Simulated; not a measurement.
# Si4Ir4, PBEsol: a self-consistent calculation at fixed positions

Program: an electronic-structure code (development build), plane waves with its own PAW datasets. The cell matches entry 1527672 of the Crystallography Open Database, at 1.007 times its volume per atom.

## Input

Lengths are in Å, energies in eV and positions fractional. Keys for the starting density, mixing and convergence are left out.

```yaml
crystal:
  lattice:
    - [5.571054, 0.0, 0.0]
    - [0.0, 3.218542, 0.0]
    - [0.0, 0.0, 6.287733]
  atoms:
    - { symbol: Si, position: [0.19, 0.25, 0.57] }
    - { symbol: Si, position: [0.31, 0.75, 0.07] }
    - { symbol: Si, position: [0.69, 0.25, 0.93] }
    - { symbol: Si, position: [0.81, 0.75, 0.43] }
    - { symbol: Ir, position: [0.005, 0.25, 0.2] }
    - { symbol: Ir, position: [0.495, 0.75, 0.7] }
    - { symbol: Ir, position: [0.505, 0.25, 0.3] }
    - { symbol: Ir, position: [0.995, 0.75, 0.8] }
kpoints:
  mp_grid: { grid: [3, 6, 3], shift: [0.5, 0.5, 0.5] }
magnetization:
  spin_polarized: false
scf:
  occupations: { method: fermi_dirac }
  lower_state_search: "off"
hamiltonian:
  pseudopotentials: { kind: paw }
  xc: pbesol
basis:
  ecutwfc: 420
```

## Result

- Free energy: -49687.8209 eV per cell, -6210.9776 eV per atom (its zero depends on the PAW datasets)
- Energy extrapolated to zero smearing: -49687.7656 eV per cell
- Valence electrons: 84
- k-points at the start of the run: 12
- Spin: not polarised

Electrons near each atom are the smooth valence density's integral over a sphere (radii in Å: Si 1.40, Ir 1.40). The spheres may overlap, only waves up to 11 Å⁻¹ are summed, and the values aren't ionic charges.

| Atom | Electrons |
|---|---|
| Si 1 | 3.99 |
| Si 2 | 3.99 |
| Si 3 | 3.99 |
| Si 4 | 3.99 |
| Ir 5 | 16.33 |
| Ir 6 | 16.33 |
| Ir 7 | 16.33 |
| Ir 8 | 16.33 |

Long-wave Fourier components of the smooth valence density, as its integral over the cell times exp(-iG·r), in electrons:

| h k l | d, Å | Re | Im |
|---|---|---|---|
| 1 0 1 | 4.170 | 13.0 | 0.00 |
| 1 0 -1 | 4.170 | 13.0 | 0.00 |
| 0 0 2 | 3.144 | -30.7 | 0.00 |
| 0 1 1 | 2.865 | -34.5 | 0.00 |
| 0 1 -1 | 2.865 | 34.5 | 0.00 |
| 2 0 0 | 2.785 | 34.4 | 0.00 |
| 1 0 2 | 2.738 | -2.80 | 0.00 |
| 1 0 -2 | 2.738 | 2.80 | 0.00 |
| 1 1 1 | 2.548 | 1.58 | 0.00 |
| 1 1 -1 | 2.548 | 1.58 | 0.00 |
| 1 -1 1 | 2.548 | -1.58 | 0.00 |
| 1 -1 -1 | 2.548 | -1.58 | 0.00 |
| 2 0 1 | 2.547 | -1.30 | 0.00 |
| 2 0 -1 | 2.547 | 1.30 | 0.00 |

This state isn't known to be the ground state.
